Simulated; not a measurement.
# CoC2N2S2, r2SCAN +U: a self-consistent calculation at fixed positions

Program: an electronic-structure code (development build), plane waves with its own PAW datasets. The cell matches entry 4330304 of the Crystallography Open Database, at 0.964 times its volume per atom.

## Input

Lengths are in Å, energies in eV and positions fractional. Keys for the starting density, mixing and convergence are left out.

```yaml
crystal:
  lattice:
    - [5.23343059, 1.83983789, 0.0]
    - [5.23343059, -1.83983789, 0.0]
    - [1.66476623, 0.0, -5.85895888]
  atoms:
    - { symbol: Co, position: [0.0, 0.0, 0.0] }
    - { symbol: C, position: [0.76443, 0.76443, 0.78138] }
    - { symbol: C, position: [0.23557, 0.23557, 0.21862] }
    - { symbol: "N", position: [0.86195, 0.86195, 0.82706] }
    - { symbol: "N", position: [0.13805, 0.13805, 0.17294] }
    - { symbol: S, position: [0.61852, 0.61852, 0.73194] }
    - { symbol: S, position: [0.38148, 0.38148, 0.26806] }
kpoints:
  mp_grid: { grid: [5, 5, 3], shift: [0.0, 0.0, 0.0] }
magnetization:
  spin_polarized: true
scf:
  occupations: { method: methfessel_paxton, width: 0.0473 }
hamiltonian:
  pseudopotentials: { kind: paw }
  xc: r2scan
  hubbard:
    projectors: all-electron-ortho-atomic
    sites: [{ species: Co, l: d, u: 4.62, j: 0.49 }]
basis:
  ecutwfc: 500
```

## Result

- Free energy: -8214.3139 eV per cell, -1173.4734 eV per atom (its zero depends on the PAW datasets)
- Energy extrapolated to zero smearing: -8214.3139 eV per cell
- Valence electrons: 47
- k-points at the start of the run: 24
- Spin: collinear
- Total spin moment of the cell: about 3.0 μB

Electrons near each atom are the smooth valence density's integral over a sphere (radii in Å: Co 1.39, C 1.06, N 1.02, S 1.32). The spheres may overlap, only waves up to 11 Å⁻¹ are summed, and the values aren't ionic charges. The spin moments are the program's own, from other spheres that don't overlap.

| Atom | Electrons | Spin moment, μB |
|---|---|---|
| Co 1 | 16.33 | 2.55 |
| C 2 | 5.01 | 0.00 |
| C 3 | 5.01 | 0.00 |
| N 4 | 5.49 | 0.02 |
| N 5 | 5.49 | 0.02 |
| S 6 | 5.74 | 0.03 |
| S 7 | 5.74 | 0.03 |

Eigenvalues of the Hubbard occupation matrices (spin up; spin down):

- Co 1 3d: 0.99 0.99 0.99 1.00 1.00; 0.03 0.12 0.15 0.98 0.99

Long-wave Fourier components of the smooth valence density, as its integral over the cell times exp(-iG·r), in electrons:

| h k l | d, Å | Re | Im |
|---|---|---|---|
| 0 0 1 | 5.859 | 19.8 | 0.00 |
| 1 1 0 | 5.034 | 7.93 | 0.00 |
| 1 1 1 | 4.470 | 12.3 | 0.00 |
| 0 1 0 | 3.456 | 13.9 | 0.00 |
| 1 0 0 | 3.456 | 13.9 | 0.00 |
| 1 1 -1 | 3.388 | 12.7 | 0.00 |
| 0 1 1 | 3.107 | 2.36 | 0.00 |
| 1 0 1 | 3.107 | 2.36 | 0.00 |
| 0 0 2 | 2.929 | -0.17 | 0.00 |
| 1 1 2 | 2.900 | 9.61 | 0.00 |
| 0 1 -1 | 2.862 | 26.2 | 0.00 |
| 1 0 -1 | 2.862 | 26.2 | 0.00 |
| 2 2 1 | 2.583 | 13.7 | 0.00 |
| 2 2 0 | 2.517 | 5.25 | 0.00 |

This state isn't known to be the ground state.
